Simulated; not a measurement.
# Si2S2Hf2, PBE: a self-consistent calculation at fixed positions

Program: an electronic-structure code (development build), plane waves with its own PAW datasets. The cell is strained, with displaced atoms. It was generated, and needn't be a real material.

## Input

Lengths are in Å, energies in eV and positions fractional. Keys for the starting density, mixing and convergence are left out.

```yaml
crystal:
  lattice:
    - [3.603344, 0.045252, 0.01996]
    - [0.045252, 3.51682, -0.013543]
    - [0.045363, -0.030779, 8.001473]
  atoms:
    - { symbol: Si, position: [0.962074, 0.96588, 0.000115] }
    - { symbol: Si, position: [0.514676, 0.509918, 0.009428] }
    - { symbol: S, position: [0.013333, 0.465601, 0.616149] }
    - { symbol: S, position: [0.518502, 0.003401, 0.369701] }
    - { symbol: Hf, position: [0.001423, 0.497074, 0.275627] }
    - { symbol: Hf, position: [0.50838, 0.024217, 0.712348] }
kpoints:
  mp_grid: { grid: [5, 5, 3], shift: [0.0, 0.0, 0.0] }
magnetization:
  spin_polarized: false
scf:
  occupations: { method: fermi_dirac, width: 0.0123 }
  lower_state_search: "off"
hamiltonian:
  pseudopotentials: { kind: paw }
  xc: pbe
basis:
  ecutwfc: 420
```

## Result

- Free energy: -34524.5872 eV per cell, -5754.0979 eV per atom (its zero depends on the PAW datasets)
- Energy extrapolated to zero smearing: -34524.5865 eV per cell
- Valence electrons: 72
- k-points at the start of the run: 38
- Spin: not polarised

Electrons near each atom are the smooth valence density's integral over a sphere (radii in Å: Si 1.40, S 1.32, Hf 1.40). The spheres may overlap, only waves up to 11 Å⁻¹ are summed, and the values aren't ionic charges.

| Atom | Electrons |
|---|---|
| Si 1 | 3.61 |
| Si 2 | 3.62 |
| S 3 | 5.57 |
| S 4 | 5.55 |
| Hf 5 | 24.07 |
| Hf 6 | 24.00 |

Long-wave Fourier components of the smooth valence density, as the integral over the cell of the density times exp(-iG·r), in electrons:

| h k l | d, Å | Re | Im |
|---|---|---|---|
| 0 0 1 | 8.001 | -10.4 | -0.91 |
| 0 0 2 | 4.000 | -33.2 | -3.06 |
| 1 0 0 | 3.602 | 0.03 | 1.54 |
| 0 1 0 | 3.516 | -0.20 | -3.61 |
| 1 0 1 | 3.299 | 0.48 | -31.5 |
| 1 0 -1 | 3.271 | 1.79 | 31.8 |
| 0 1 -1 | 3.228 | -3.97 | -29.8 |
| 0 1 1 | 3.209 | 1.55 | 32.9 |
| 1 0 2 | 2.692 | -0.63 | 7.78 |
| 0 0 3 | 2.667 | 21.8 | 2.26 |
| 1 0 -2 | 2.662 | -0.60 | -8.52 |
| 0 1 -2 | 2.651 | 2.15 | 10.5 |
| 0 1 2 | 2.631 | -0.68 | -5.37 |
| 1 1 0 | 2.549 | -33.1 | 3.18 |

This state isn't known to be the ground state.
